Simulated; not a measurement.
# Cu8Br16, r2SCAN: a self-consistent calculation at fixed positions

Program: an electronic-structure code (development build), plane waves with its own PAW datasets. The cell is a slab in vacuum. It was generated, and needn't be a real material.

## Input

Lengths are in Å, energies in eV and positions fractional. Keys for the starting density, mixing and convergence are left out.

```yaml
crystal:
  lattice:
    - [7.632191, 0.0, 0.0]
    - [0.792114, 3.917391, 0.0]
    - [0.0, 0.0, 31.425555]
  atoms:
    - { symbol: Cu, position: [0.849798, 0.259783, 0.038236] }
    - { symbol: Cu, position: [0.640311, 0.712228, 0.112735] }
    - { symbol: Cu, position: [0.400415, 0.170904, 0.189676] }
    - { symbol: Cu, position: [0.136727, 0.62846, 0.269123] }
    - { symbol: Cu, position: [0.885221, 0.146072, 0.342551] }
    - { symbol: Cu, position: [0.646149, 0.572308, 0.41805] }
    - { symbol: Cu, position: [0.406117, 0.096867, 0.494661] }
    - { symbol: Cu, position: [0.171467, 0.580469, 0.561974] }
    - { symbol: Br, position: [0.613877, 0.713075, 0.040914] }
    - { symbol: Br, position: [0.36988, 0.147092, 0.117372] }
    - { symbol: Br, position: [0.127205, 0.633485, 0.194157] }
    - { symbol: Br, position: [0.887882, 0.132152, 0.269522] }
    - { symbol: Br, position: [0.65971, 0.614503, 0.34684] }
    - { symbol: Br, position: [0.391999, 0.075709, 0.421554] }
    - { symbol: Br, position: [0.150311, 0.57708, 0.489677] }
    - { symbol: Br, position: [0.933, 0.013117, 0.573961] }
    - { symbol: Br, position: [0.091477, 0.802151, 0.035835] }
    - { symbol: Br, position: [0.893764, 0.263003, 0.108685] }
    - { symbol: Br, position: [0.644351, 0.720554, 0.1885] }
    - { symbol: Br, position: [0.394933, 0.174488, 0.263457] }
    - { symbol: Br, position: [0.153412, 0.669134, 0.335321] }
    - { symbol: Br, position: [0.853772, 0.130414, 0.416467] }
    - { symbol: Br, position: [0.653077, 0.654753, 0.491792] }
    - { symbol: Br, position: [0.410604, 0.078419, 0.563756] }
kpoints:
  mp_grid: { grid: [3, 5, 1], shift: [0.5, 0.0, 0.0] }
magnetization:
  spin_polarized: false
scf:
  occupations: { method: fermi_dirac, width: 0.0145 }
  lower_state_search: "off"
hamiltonian:
  pseudopotentials: { kind: paw }
  xc: r2scan
basis:
  ecutwfc: 500
```

## Result

- Free energy: -97741.3883 eV per cell, -4072.5578 eV per atom (its zero depends on the PAW datasets)
- Energy extrapolated to zero smearing: -97741.3810 eV per cell
- Valence electrons: 264
- k-points at the start of the run: 8
- Spin: not polarised

Electrons near each atom are the smooth valence density's integral over a sphere (radii in Å: Cu 1.40, Br 1.40). The spheres may overlap, only waves up to 11 Å⁻¹ are summed, and the values aren't ionic charges.

| Atom | Electrons |
|---|---|
| Cu 1 | 18.62 |
| Cu 2 | 18.63 |
| Cu 3 | 18.64 |
| Cu 4 | 18.83 |
| Cu 5 | 18.69 |
| Cu 6 | 18.93 |
| Cu 7 | 18.85 |
| Cu 8 | 18.51 |
| Br 9 | 6.21 |
| Br 10 | 6.12 |
| Br 11 | 6.10 |
| Br 12 | 6.14 |
| Br 13 | 6.23 |
| Br 14 | 6.13 |
| Br 15 | 6.14 |
| Br 16 | 6.07 |
| Br 17 | 6.06 |
| Br 18 | 6.16 |
| Br 19 | 6.13 |
| Br 20 | 6.13 |
| Br 21 | 6.32 |
| Br 22 | 6.32 |
| Br 23 | 6.15 |
| Br 24 | 6.23 |

Long-wave Fourier components of the smooth valence density, as the integral over the cell of the density times exp(-iG·r), in electrons:

| h k l | d, Å | Re | Im |
|---|---|---|---|
| 0 0 1 | 31.426 | -44.3 | -124 |
| 0 0 2 | 15.713 | 36.5 | -25.2 |
| 0 0 3 | 10.475 | -22.8 | -15.4 |
| 0 0 4 | 7.856 | 11.7 | -37.4 |
| 1 0 0 | 7.481 | -6.23 | 5.65 |
| 1 0 1 | 7.277 | 18.2 | 32.4 |
| 1 0 -1 | 7.277 | -6.87 | 23.1 |
| 1 0 2 | 6.754 | -31.8 | 31.2 |
| 1 0 -2 | 6.754 | 5.07 | 4.49 |
| 0 0 5 | 6.285 | -2.56 | 0.16 |
| 1 0 3 | 6.088 | 127 | 63.3 |
| 1 0 -3 | 6.088 | -12.0 | 10.4 |
| 1 0 4 | 5.418 | 8.74 | -98.7 |
| 1 0 -4 | 5.418 | 5.89 | 12.9 |

This state isn't known to be the ground state.
